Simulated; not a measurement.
# O6LaBa2In, a composed functional: a self-consistent calculation at fixed positions

Program: an electronic-structure code (development build), plane waves with its own PAW datasets. The cell is a known structure type with other elements put in, at an estimated volume. It was generated, and needn't be a real material.

## Input

Lengths are in Å, energies in eV and positions fractional. Keys for the starting density, mixing and convergence are left out.

```yaml
crystal:
  lattice:
    - [0.0, 4.33342, 4.33342]
    - [4.33342, 0.0, 4.33342]
    - [4.33342, 4.33342, 0.0]
  atoms:
    - { symbol: O, position: [0.75, 0.25, 0.25] }
    - { symbol: O, position: [0.25, 0.75, 0.25] }
    - { symbol: O, position: [0.25, 0.75, 0.75] }
    - { symbol: O, position: [0.75, 0.25, 0.75] }
    - { symbol: O, position: [0.25, 0.25, 0.75] }
    - { symbol: O, position: [0.75, 0.75, 0.25] }
    - { symbol: La, position: [0.5, 0.5, 0.5] }
    - { symbol: Ba, position: [0.25, 0.25, 0.25] }
    - { symbol: Ba, position: [0.75, 0.75, 0.75] }
    - { symbol: In, position: [0.0, 0.0, 0.0] }
kpoints:
  mp_grid: { grid: [4, 4, 4], shift: [0.0, 0.0, 0.0] }
magnetization:
  spin_polarized: false
scf:
  occupations: { method: fermi_dirac, width: 0.1247 }
  lower_state_search: "off"
hamiltonian:
  pseudopotentials: { kind: paw }
  xc: { exchange: r2scan, correlation: pbesol }
basis:
  ecutwfc: 500
```

## Result

- Free energy: -27272.4157 eV per cell, -2727.2416 eV per atom (its zero depends on the PAW datasets)
- Energy extrapolated to zero smearing: -27272.3002 eV per cell
- Valence electrons: 80
- k-points at the start of the run: 8
- Spin: not polarised

Electrons near each atom are the smooth valence density's integral over a sphere (radii in Å: O 0.95, La 1.40, Ba 1.40, In 1.40). The spheres may overlap, only waves up to 11 Å⁻¹ are summed, and the values aren't ionic charges.

| Atom | Electrons |
|---|---|
| O 1 | 5.67 |
| O 2 | 5.67 |
| O 3 | 5.67 |
| O 4 | 5.67 |
| O 5 | 5.67 |
| O 6 | 5.67 |
| La 7 | 8.82 |
| Ba 8 | 7.31 |
| Ba 9 | 7.31 |
| In 10 | 11.61 |

Long-wave Fourier components of the smooth valence density, as its integral over the cell times exp(-iG·r), in electrons:

| h k l | d, Å | Re | Im |
|---|---|---|---|
| 0 1 0 | 5.004 | 2.86 | 0.00 |
| 1 0 0 | 5.004 | 2.86 | 0.00 |
| 1 1 1 | 5.004 | 2.86 | 0.00 |
| 0 0 1 | 5.004 | 2.86 | 0.00 |
| 0 1 1 | 4.333 | 15.6 | 0.00 |
| 1 0 1 | 4.333 | 15.6 | 0.00 |
| 1 1 0 | 4.333 | 15.6 | 0.00 |
| 0 1 -1 | 3.064 | 9.64 | 0.00 |
| 1 0 -1 | 3.064 | 9.64 | 0.00 |
| 1 1 2 | 3.064 | 9.64 | 0.00 |
| 1 2 1 | 3.064 | 9.64 | 0.00 |
| 1 -1 0 | 3.064 | 9.64 | 0.00 |
| 2 1 1 | 3.064 | 9.64 | 0.00 |
| 0 2 1 | 2.613 | 3.50 | 0.00 |

This state isn't known to be the ground state.
